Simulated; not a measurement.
# NiF8B2, PBE: a self-consistent calculation at fixed positions

Program: an electronic-structure code (development build), plane waves with its own PAW datasets. The cell is a slab in vacuum. It was generated, and needn't be a real material.

## Input

Lengths are in Å, energies in eV and positions fractional. Keys for the starting density, mixing and convergence are left out.

```yaml
crystal:
  lattice:
    - [6.252262, 0.0, 0.0]
    - [1.569166, 4.143802, 0.0]
    - [0.0, 0.0, 14.764632]
  atoms:
    - { symbol: Ni, position: [0.776232, 0.084684, 0.209056] }
    - { symbol: F, position: [0.094549, 0.12231, 0.094969] }
    - { symbol: F, position: [0.76188, 0.928345, 0.035589] }
    - { symbol: F, position: [0.371743, 0.226969, 0.1445] }
    - { symbol: F, position: [0.148638, 0.985014, 0.278495] }
    - { symbol: F, position: [0.204197, 0.48489, 0.027499] }
    - { symbol: F, position: [0.492705, 0.653386, 0.256429] }
    - { symbol: F, position: [0.670872, 0.584437, 0.098399] }
    - { symbol: F, position: [0.048567, 0.550438, 0.161656] }
    - { symbol: B, position: [0.175722, 0.369836, 0.106571] }
    - { symbol: B, position: [0.669217, 0.722179, 0.017365] }
kpoints:
  mp_grid: { grid: [3, 4, 1], shift: [0.0, 0.0, 0.0] }
magnetization:
  spin_polarized: false
scf:
  occupations: { method: fermi_dirac }
  lower_state_search: "off"
hamiltonian:
  pseudopotentials: { kind: paw }
  xc: pbe
basis:
  ecutwfc: 420
```

## Result

- Free energy: -12609.6791 eV per cell, -1146.3345 eV per atom (its zero depends on the PAW datasets)
- Energy extrapolated to zero smearing: -12609.4372 eV per cell
- Valence electrons: 80
- k-points at the start of the run: 7
- Spin: not polarised

Electrons near each atom are the smooth valence density's integral over a sphere (radii in Å: Ni 1.38, F 0.96, B 1.15). The spheres may overlap, only waves up to 11 Å⁻¹ are summed, and the values aren't ionic charges.

| Atom | Electrons |
|---|---|
| Ni 1 | 16.43 |
| F 2 | 6.86 |
| F 3 | 6.85 |
| F 4 | 6.93 |
| F 5 | 6.41 |
| F 6 | 6.90 |
| F 7 | 6.43 |
| F 8 | 6.80 |
| F 9 | 7.00 |
| B 10 | 8.52 |
| B 11 | 4.91 |

Long-wave Fourier components of the smooth valence density, as its integral over the cell times exp(-iG·r), in electrons:

| h k l | d, Å | Re | Im |
|---|---|---|---|
| 0 0 1 | 14.765 | 40.8 | -55.0 |
| 0 0 2 | 7.382 | -12.3 | -38.7 |
| 1 0 0 | 5.847 | 6.45 | 5.41 |
| 1 0 1 | 5.436 | 9.74 | -0.79 |
| 1 0 -1 | 5.436 | -0.04 | 6.60 |
| 0 0 3 | 4.921 | -10.8 | -2.14 |
| 1 0 2 | 4.583 | 5.92 | -9.77 |
| 1 0 -2 | 4.583 | -3.02 | 0.35 |
| 0 1 0 | 4.144 | 7.58 | -4.99 |
| 1 1 0 | 4.143 | 1.16 | 7.99 |
| 0 1 1 | 3.990 | -8.21 | -12.9 |
| 0 1 -1 | 3.990 | 2.95 | 6.01 |
| 1 1 1 | 3.989 | -6.97 | 1.25 |
| 1 1 -1 | 3.989 | -13.0 | 16.0 |

This state isn't known to be the ground state.
